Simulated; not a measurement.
# LiCs2F6Ga, HSE06: a self-consistent calculation at fixed positions

Program: an electronic-structure code (development build), plane waves with its own PAW datasets. The cell is strained, with displaced atoms. It was generated, and needn't be a real material.

## Input

Lengths are in Å, energies in eV and positions fractional. Keys for the starting density, mixing and convergence are left out.

```yaml
crystal:
  lattice:
    - [3.100534, 5.214122, -0.096001]
    - [-3.135538, 5.234331, -0.032886]
    - [-0.051369, -0.060564, 5.081306]
  atoms:
    - { symbol: Li, position: [0.976204, 0.041096, 0.552247] }
    - { symbol: Cs, position: [0.355459, 0.362182, 0.266795] }
    - { symbol: Cs, position: [0.683535, 0.643433, 0.695144] }
    - { symbol: F, position: [0.120141, 0.162965, 0.758436] }
    - { symbol: F, position: [0.695326, 0.125671, 0.742264] }
    - { symbol: F, position: [0.126553, 0.71882, 0.740356] }
    - { symbol: F, position: [0.244774, 0.864775, 0.207695] }
    - { symbol: F, position: [0.861022, 0.847552, 0.202056] }
    - { symbol: F, position: [0.836213, 0.311586, 0.240422] }
    - { symbol: Ga, position: [0.997413, 0.015241, 0.021699] }
kpoints:
  mp_grid: { grid: [2, 2, 3], shift: [0, 0, 0] }
magnetization:
  spin_polarized: false
scf:
  occupations: { method: gaussian, width: 0.029 }
hamiltonian:
  pseudopotentials: { kind: paw }
  xc: hse06
basis:
  ecutwfc: 420
```

## Result

The hybrid ran on the mesh above. Its free energy and density were then corrected to a 4×4×4 mesh, by adding the change that a PBE run showed between the two meshes.

- Free energy: -20198.8907 eV per cell, -2019.8891 eV per atom (its zero depends on the PAW datasets)
- Valence electrons: 76
- k-points at the start of the run: 8
- Spin: not polarised

Electrons near each atom are the smooth valence density's integral over a sphere (radii in Å: Li 1.40, Cs 1.40, F 0.96, Ga 1.40). The spheres may overlap, only waves up to 11 Å⁻¹ are summed, and the values aren't ionic charges.

| Atom | Electrons |
|---|---|
| Li 1 | 4.29 |
| Cs 2 | 6.72 |
| Cs 3 | 6.71 |
| F 4 | 6.77 |
| F 5 | 6.74 |
| F 6 | 6.74 |
| F 7 | 6.91 |
| F 8 | 6.77 |
| F 9 | 6.75 |
| Ga 10 | 13.67 |

Long-wave Fourier components of the smooth valence density, as its integral over the cell times exp(-iG·r), in electrons:

| h k l | d, Å | Re | Im |
|---|---|---|---|
| 0 1 0 | 5.370 | 18.0 | -1.08 |
| 1 0 0 | 5.338 | 22.2 | 2.43 |
| 1 1 0 | 5.223 | 21.8 | 1.43 |
| 0 0 1 | 5.079 | 9.63 | -0.41 |
| 1 0 -1 | 3.736 | 10.7 | -1.14 |
| 0 1 1 | 3.700 | 11.6 | 1.60 |
| 1 1 -1 | 3.687 | 8.90 | 3.29 |
| 0 1 -1 | 3.681 | 10.2 | -0.20 |
| 1 0 1 | 3.626 | 9.64 | -1.33 |
| 1 1 1 | 3.598 | 8.85 | -3.59 |
| 1 -1 0 | 3.118 | 8.64 | -1.59 |
| 1 2 0 | 3.049 | 6.08 | 0.46 |
| 2 1 0 | 3.031 | 9.12 | -5.18 |
| 0 2 0 | 2.685 | -4.45 | -0.56 |

This state isn't known to be the ground state.
